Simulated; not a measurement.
# ZnCl2, a composed functional: a self-consistent calculation at fixed positions

Program: an electronic-structure code (development build), plane waves with its own PAW datasets. The cell is a crystal's, with a point defect. It was generated, and needn't be a real material.

## Input

Lengths are in Å, energies in eV and positions fractional. Keys for the starting density, mixing and convergence are left out.

```yaml
crystal:
  lattice:
    - [1.20312, -3.699981, -0.020273]
    - [-0.009585, 2.024394, -3.238592]
    - [5.782995, -0.164716, -0.083594]
  atoms:
    - { symbol: Zn, position: [0.935073, 0.014475, 0.984828] }
    - { symbol: Cl, position: [0.575465, 0.828116, 0.70475] }
    - { symbol: Cl, position: [0.55039, 0.327551, 0.259173] }
kpoints:
  mp_grid: { grid: [6, 6, 4], shift: [0.5, 0.0, 0.5] }
magnetization:
  spin_polarized: false
scf:
  occupations: { method: fermi_dirac }
  lower_state_search: "off"
hamiltonian:
  pseudopotentials: { kind: paw }
  xc: { exchange: { rpw86: 0.56, slater: 0.44 }, correlation: lyp }
basis:
  ecutwfc: 420
```

## Result

- Free energy: -5423.6234 eV per cell, -1807.8745 eV per atom (its zero depends on the PAW datasets)
- Energy extrapolated to zero smearing: -5423.6234 eV per cell
- Valence electrons: 26
- k-points at the start of the run: 72
- Spin: not polarised

Electrons near each atom are the smooth valence density's integral over a sphere (radii in Å: Zn 1.40, Cl 1.28). The spheres may overlap, only waves up to 11 Å⁻¹ are summed, and the values aren't ionic charges.

| Atom | Electrons |
|---|---|
| Zn 1 | 10.90 |
| Cl 2 | 6.13 |
| Cl 3 | 6.14 |

Long-wave Fourier components of the smooth valence density, as its integral over the cell times exp(-iG·r), in electrons:

| h k l | d, Å | Re | Im |
|---|---|---|---|
| 0 0 1 | 5.339 | 8.38 | 0.78 |
| 1 0 1 | 3.294 | 8.28 | 4.00 |
| 1 -1 0 | 3.268 | 8.20 | 4.20 |
| 0 1 0 | 3.240 | 8.60 | -0.78 |
| 1 0 0 | 3.108 | 1.07 | 6.25 |
| 1 -1 1 | 3.081 | -0.06 | 3.28 |
| 0 1 1 | 3.054 | 1.86 | 2.66 |
| 0 0 2 | 2.670 | 2.38 | 0.26 |
| 1 0 2 | 2.574 | 11.5 | 3.48 |
| 1 -1 -1 | 2.565 | 12.2 | 2.92 |
| 0 1 -1 | 2.553 | 11.8 | -4.36 |
| 1 0 -1 | 2.325 | 7.67 | 1.77 |
| 1 -1 2 | 2.311 | 6.47 | 4.88 |
| 0 1 2 | 2.298 | 8.36 | 0.38 |

This state isn't known to be the ground state.
